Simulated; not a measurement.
# O6Sr6B2Sb2, r2SCAN: a self-consistent calculation at fixed positions

Program: an electronic-structure code (development build), plane waves with its own PAW datasets. The cell is a known structure type with other elements put in, at an estimated volume. It was generated, and needn't be a real material.

## Input

Lengths are in Å, energies in eV and positions fractional. Keys for the starting density, mixing and convergence are left out.

```yaml
crystal:
  lattice:
    - [5.320601, 0.0, 0.0]
    - [-2.6603, 4.607778, 0.0]
    - [0.0, 0.0, 12.85483]
  atoms:
    - { symbol: O, position: [0.51558, 0.03116, 0.25] }
    - { symbol: O, position: [0.48442, 0.51558, 0.75] }
    - { symbol: O, position: [0.96884, 0.48442, 0.25] }
    - { symbol: O, position: [0.48442, 0.96884, 0.75] }
    - { symbol: O, position: [0.51558, 0.48442, 0.25] }
    - { symbol: O, position: [0.03116, 0.51558, 0.75] }
    - { symbol: Sr, position: [0.0, 0.0, 0.25] }
    - { symbol: Sr, position: [0.0, 0.0, 0.75] }
    - { symbol: Sr, position: [0.3333, 0.6667, 0.10001] }
    - { symbol: Sr, position: [0.6666, 0.3333, 0.60001] }
    - { symbol: Sr, position: [0.3333, 0.6667, 0.39999] }
    - { symbol: Sr, position: [0.6667, 0.3334, 0.89999] }
    - { symbol: B, position: [0.3333, 0.6667, 0.75] }
    - { symbol: B, position: [0.6666, 0.3333, 0.25] }
    - { symbol: Sb, position: [0.0, 0.0, 0.0] }
    - { symbol: Sb, position: [0.0, 0.0, 0.5] }
kpoints:
  mp_grid: { grid: [4, 4, 2], shift: [0.0, 0.0, 0.5] }
magnetization:
  spin_polarized: false
scf:
  occupations: { method: methfessel_paxton, width: 0.069 }
  lower_state_search: "off"
hamiltonian:
  pseudopotentials: { kind: paw }
  xc: r2scan
basis:
  ecutwfc: 500
```

## Result

- Free energy: -38078.7768 eV per cell, -2379.9235 eV per atom (its zero depends on the PAW datasets)
- Energy extrapolated to zero smearing: -38078.7768 eV per cell
- Valence electrons: 132
- k-points at the start of the run: 16
- Spin: not polarised

Electrons near each atom are the smooth valence density's integral over a sphere (radii in Å: O 0.95, Sr 1.40, B 1.15, Sb 1.40). The spheres may overlap, only waves up to 11 Å⁻¹ are summed, and the values aren't ionic charges.

| Atom | Electrons |
|---|---|
| O 1 | 5.89 |
| O 2 | 5.89 |
| O 3 | 5.89 |
| O 4 | 5.89 |
| O 5 | 5.89 |
| O 6 | 5.89 |
| Sr 7 | 8.09 |
| Sr 8 | 8.09 |
| Sr 9 | 8.05 |
| Sr 10 | 8.05 |
| Sr 11 | 8.05 |
| Sr 12 | 8.05 |
| B 13 | 5.16 |
| B 14 | 5.16 |
| Sb 15 | 13.36 |
| Sb 16 | 13.36 |

Long-wave Fourier components of the smooth valence density, as its integral over the cell times exp(-iG·r), in electrons:

| h k l | d, Å | Re | Im |
|---|---|---|---|
| 0 0 2 | 6.427 | -18.9 | 0.00 |
| 0 1 0 | 4.608 | 11.1 | 0.00 |
| 1 0 0 | 4.608 | 11.1 | 0.00 |
| 1 -1 0 | 4.608 | 11.1 | 0.00 |
| 0 1 1 | 4.338 | 5.99 | 0.00 |
| 0 1 -1 | 4.338 | -6.00 | 0.00 |
| 1 0 1 | 4.338 | -5.99 | 0.00 |
| 1 0 -1 | 4.338 | 6.00 | 0.00 |
| 1 -1 1 | 4.338 | 5.99 | 0.00 |
| 1 -1 -1 | 4.338 | -5.99 | 0.00 |
| 0 1 2 | 3.745 | 18.0 | 0.00 |
| 0 1 -2 | 3.745 | 18.0 | 0.00 |
| 1 0 2 | 3.745 | 18.0 | 0.00 |
| 1 0 -2 | 3.745 | 18.0 | 0.00 |

This state isn't known to be the ground state.
